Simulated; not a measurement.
# Sb2Os4, PBE: a self-consistent calculation at fixed positions

Program: an electronic-structure code (development build), plane waves with its own PAW datasets. The cell is a known structure type with other elements put in, at an estimated volume. It was generated, and needn't be a real material.

## Input

Lengths are in Å, energies in eV and positions fractional. Keys for the starting density, mixing and convergence are left out.

```yaml
crystal:
  lattice:
    - [5.16023131, 0.0, 0.0]
    - [0.0, 5.16023131, 0.0]
    - [0.0, 0.0, 3.35133584]
  atoms:
    - { symbol: Sb, position: [0.0, 0.0, 0.0] }
    - { symbol: Sb, position: [0.5, 0.5, 0.5] }
    - { symbol: Os, position: [0.30604, 0.30604, 0.0] }
    - { symbol: Os, position: [0.19396, 0.80604, 0.5] }
    - { symbol: Os, position: [0.69396, 0.69396, 0.0] }
    - { symbol: Os, position: [0.80604, 0.19396, 0.5] }
kpoints:
  mp_grid: { grid: [4, 4, 5], shift: [0.5, 0.5, 0.0] }
magnetization:
  spin_polarized: false
scf:
  occupations: { method: fermi_dirac, width: 0.028 }
  lower_state_search: "off"
hamiltonian:
  pseudopotentials: { kind: paw }
  xc: pbe
basis:
  ecutwfc: 420
```

## Result

- Free energy: -58479.1519 eV per cell, -9746.5253 eV per atom (its zero depends on the PAW datasets)
- Energy extrapolated to zero smearing: -58479.1413 eV per cell
- Valence electrons: 94
- k-points at the start of the run: 9
- Spin: not polarised

Electrons near each atom are the smooth valence density's integral over a sphere (radii in Å: Sb 1.40, Os 1.40). The spheres may overlap, only waves up to 11 Å⁻¹ are summed, and the values aren't ionic charges.

| Atom | Electrons |
|---|---|
| Sb 1 | 15.78 |
| Sb 2 | 15.78 |
| Os 3 | 15.81 |
| Os 4 | 15.81 |
| Os 5 | 15.81 |
| Os 6 | 15.81 |

Long-wave Fourier components of the smooth valence density, as its integral over the cell times exp(-iG·r), in electrons:

| h k l | d, Å | Re | Im |
|---|---|---|---|
| 1 1 0 | 3.649 | 25.7 | 0.00 |
| 1 -1 0 | 3.649 | 25.7 | 0.00 |
| 0 1 1 | 2.811 | 5.01 | 0.00 |
| 0 1 -1 | 2.811 | 5.01 | 0.00 |
| 1 0 1 | 2.811 | 5.01 | 0.00 |
| 1 0 -1 | 2.811 | 5.01 | 0.00 |
| 0 2 0 | 2.580 | -7.86 | 0.00 |
| 2 0 0 | 2.580 | -7.86 | 0.00 |
| 1 1 1 | 2.468 | -25.6 | 0.00 |
| 1 1 -1 | 2.468 | -25.6 | 0.00 |
| 1 -1 1 | 2.468 | 25.6 | 0.00 |
| 1 -1 -1 | 2.468 | 25.6 | 0.00 |
| 1 2 0 | 2.308 | 16.1 | 0.00 |
| 1 -2 0 | 2.308 | -16.1 | 0.00 |

This state isn't known to be the ground state.
